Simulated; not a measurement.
# Nb2C2, a composed functional: a self-consistent calculation at fixed positions

Program: an electronic-structure code (development build), plane waves with its own PAW datasets. The cell is a known structure type with other elements put in, at an estimated volume. It was generated, and needn't be a real material.

## Input

Lengths are in Å, energies in eV and positions fractional. Keys for the starting density, mixing and convergence are left out.

```yaml
crystal:
  lattice:
    - [3.08680717, 0.0, 0.0]
    - [-1.54340308, 2.67325486, 0.0]
    - [0.0, 0.0, 5.0228151]
  atoms:
    - { symbol: Nb, position: [0.3333, 0.6667, 0.0], spin: 1.0 }
    - { symbol: Nb, position: [0.6666, 0.3333, 0.5], spin: 1.0 }
    - { symbol: C, position: [0.3333, 0.6667, 0.375] }
    - { symbol: C, position: [0.6666, 0.3333, 0.875] }
kpoints:
  mp_grid: { grid: [4, 4, 2], shift: [0, 0, 0] }
magnetization:
  spin_polarized: true
scf:
  occupations: { method: fermi_dirac }
hamiltonian:
  pseudopotentials: { kind: paw }
  xc:
    exchange: pbe
    correlation: pbe
    exx: [{ coeff: 0.281, omega: 0.787 }, { coeff: 0.048 }]
basis:
  ecutwfc: 420
```

## Result

The hybrid ran on the mesh above. Its free energy and density were then corrected to a 7×7×4 mesh, by adding the change that a PBE run showed between the two meshes.

- Free energy: -9607.1749 eV per cell, -2401.7937 eV per atom (its zero depends on the PAW datasets)
- Valence electrons: 34
- k-points at the start of the run: 14
- Spin: collinear, with every site's spin moment under 0.01 μB

Electrons near each atom are the smooth valence density's integral over a sphere (radii in Å: Nb 1.40, C 1.06). The spheres may overlap, only waves up to 11 Å⁻¹ are summed, and the values aren't ionic charges.

| Atom | Electrons |
|---|---|
| Nb 1 | 12.87 |
| Nb 2 | 12.87 |
| C 3 | 4.76 |
| C 4 | 4.76 |

Long-wave Fourier components of the smooth valence density, as its integral over the cell times exp(-iG·r), in electrons:

| h k l | d, Å | Re | Im |
|---|---|---|---|
| 0 1 0 | 2.673 | -8.21 | 0.00 |
| 1 0 0 | 2.673 | -8.21 | 0.00 |
| 1 -1 0 | 2.673 | -8.21 | 0.00 |
| 0 0 2 | 2.511 | 10.9 | 4.12 |
| 0 1 1 | 2.360 | 2.26 | 6.40 |
| 0 1 -1 | 2.360 | -2.26 | 6.40 |
| 1 0 1 | 2.360 | -2.26 | -6.40 |
| 1 0 -1 | 2.360 | 2.27 | -6.40 |
| 1 -1 1 | 2.360 | 2.26 | 6.40 |
| 1 -1 -1 | 2.360 | -2.27 | 6.40 |
| 0 1 2 | 1.830 | -3.14 | -1.03 |
| 0 1 -2 | 1.830 | -3.14 | 1.03 |
| 1 0 2 | 1.830 | -3.14 | -1.03 |
| 1 0 -2 | 1.830 | -3.14 | 1.02 |

This state isn't known to be the ground state.
